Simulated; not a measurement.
# La2Ag2, r2SCAN: a self-consistent calculation at fixed positions

Program: an electronic-structure code (development build), plane waves with its own PAW datasets. The cell is strained, with displaced atoms. It was generated, and needn't be a real material.

## Input

Lengths are in Å, energies in eV and positions fractional. Keys for the starting density, mixing and convergence are left out.

```yaml
crystal:
  lattice:
    - [3.884383, -0.006256, -3.903119]
    - [-0.011146, 3.87416, -0.004891]
    - [3.907152, -0.016037, 3.925888]
  atoms:
    - { symbol: La, position: [0.035235, 0.365456, 0.464304] }
    - { symbol: La, position: [0.540906, 0.578876, 0.966678] }
    - { symbol: Ag, position: [0.049652, 0.03043, 0.016773] }
    - { symbol: Ag, position: [0.492633, 0.982876, 0.516094] }
kpoints:
  mp_grid: { grid: [3, 5, 3], shift: [0.5, 0.5, 0.0] }
magnetization:
  spin_polarized: false
scf:
  occupations: { method: fermi_dirac }
  lower_state_search: "off"
hamiltonian:
  pseudopotentials: { kind: paw }
  xc: r2scan
basis:
  ecutwfc: 500
```

## Result

- Free energy: -27737.8423 eV per cell, -6934.4606 eV per atom (its zero depends on the PAW datasets)
- Energy extrapolated to zero smearing: -27737.7819 eV per cell
- Valence electrons: 60
- k-points at the start of the run: 23
- Spin: not polarised

Electrons near each atom are the smooth valence density's integral over a sphere (radii in Å: La 1.40, Ag 1.40). The spheres may overlap, only waves up to 11 Å⁻¹ are summed, and the values aren't ionic charges.

| Atom | Electrons |
|---|---|
| La 1 | 8.19 |
| La 2 | 8.14 |
| Ag 3 | 18.12 |
| Ag 4 | 18.12 |

Long-wave Fourier components of the smooth valence density, as its integral over the cell times exp(-iG·r), in electrons:

| h k l | d, Å | Re | Im |
|---|---|---|---|
| 0 0 1 | 5.539 | 0.01 | -0.19 |
| 1 0 0 | 5.506 | -0.72 | -5.66 |
| 1 0 -1 | 3.914 | 19.0 | 4.23 |
| 1 0 1 | 3.896 | 17.0 | -6.59 |
| 0 1 0 | 3.874 | 20.5 | -2.79 |
| 0 1 -1 | 3.183 | 0.45 | 1.46 |
| 1 -1 0 | 3.172 | 2.02 | 4.06 |
| 0 1 1 | 3.166 | -2.60 | 1.04 |
| 1 1 0 | 3.165 | -1.83 | -13.8 |
| 0 0 2 | 2.769 | 29.4 | -2.03 |
| 1 1 -1 | 2.757 | 27.3 | -3.01 |
| 1 -1 1 | 2.755 | 28.4 | -5.61 |
| 2 0 0 | 2.753 | 27.3 | -8.90 |
| 1 -1 -1 | 2.750 | 27.8 | -2.78 |

This state isn't known to be the ground state.
